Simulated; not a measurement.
# Co2Na2Sb2, a composed functional: a self-consistent calculation at fixed positions

Program: an electronic-structure code (development build), plane waves with its own PAW datasets. The cell is a known structure type with other elements put in, then strained and with its atoms displaced. It was generated, and needn't be a real material.

## Input

Lengths are in Å, energies in eV and positions fractional. Keys for the starting density, mixing and convergence are left out.

```yaml
crystal:
  lattice:
    - [4.538515, -0.013114, 0.0277]
    - [-0.013114, 4.615737, -0.003054]
    - [0.045483, -0.005015, 7.45161]
  atoms:
    - { symbol: Co, position: [0.983227, 0.976727, 0.986928] }
    - { symbol: Co, position: [0.495004, 0.516457, 0.009825] }
    - { symbol: Na, position: [0.507331, 0.993258, 0.646462] }
    - { symbol: Na, position: [0.987339, 0.497323, 0.37222] }
    - { symbol: Sb, position: [0.515111, 0.998293, 0.215928] }
    - { symbol: Sb, position: [0.988814, 0.536199, 0.775082] }
kpoints:
  mp_grid: { grid: [4, 4, 3], shift: [0.5, 0.5, 0.0] }
magnetization:
  spin_polarized: false
scf:
  occupations: { method: fermi_dirac, width: 0.0854 }
  lower_state_search: "off"
hamiltonian:
  pseudopotentials: { kind: paw }
  xc: { exchange: r2scan, correlation: pbesol }
basis:
  ecutwfc: 500
```

## Result

- Free energy: -26267.5929 eV per cell, -4377.9322 eV per atom (its zero depends on the PAW datasets)
- Energy extrapolated to zero smearing: -26267.4999 eV per cell
- Valence electrons: 82
- k-points at the start of the run: 24
- Spin: not polarised

Electrons near each atom are the smooth valence density's integral over a sphere (radii in Å: Co 1.39, Na 1.40, Sb 1.40). The spheres may overlap, only waves up to 11 Å⁻¹ are summed, and the values aren't ionic charges.

| Atom | Electrons |
|---|---|
| Co 1 | 16.18 |
| Co 2 | 16.13 |
| Na 3 | 8.19 |
| Na 4 | 8.20 |
| Sb 5 | 13.08 |
| Sb 6 | 13.11 |

Long-wave Fourier components of the smooth valence density, as its integral over the cell times exp(-iG·r), in electrons:

| h k l | d, Å | Re | Im |
|---|---|---|---|
| 0 0 1 | 7.451 | 26.3 | 1.11 |
| 0 1 0 | 4.616 | 0.21 | 6.69 |
| 1 0 0 | 4.538 | -0.06 | 3.98 |
| 0 1 -1 | 3.926 | 3.90 | 11.6 |
| 0 1 1 | 3.922 | -1.50 | -3.99 |
| 1 0 1 | 3.897 | -1.07 | 12.8 |
| 1 0 -1 | 3.855 | -1.56 | -11.1 |
| 0 0 2 | 3.726 | 5.71 | -0.29 |
| 1 -1 0 | 3.245 | -6.10 | -0.39 |
| 1 1 0 | 3.227 | -6.71 | 3.97 |
| 1 -1 1 | 2.986 | 33.2 | 0.91 |
| 1 1 1 | 2.970 | 28.5 | 2.71 |
| 1 -1 -1 | 2.965 | 27.5 | 0.89 |
| 1 1 -1 | 2.953 | 31.3 | 3.34 |

This state isn't known to be the ground state.
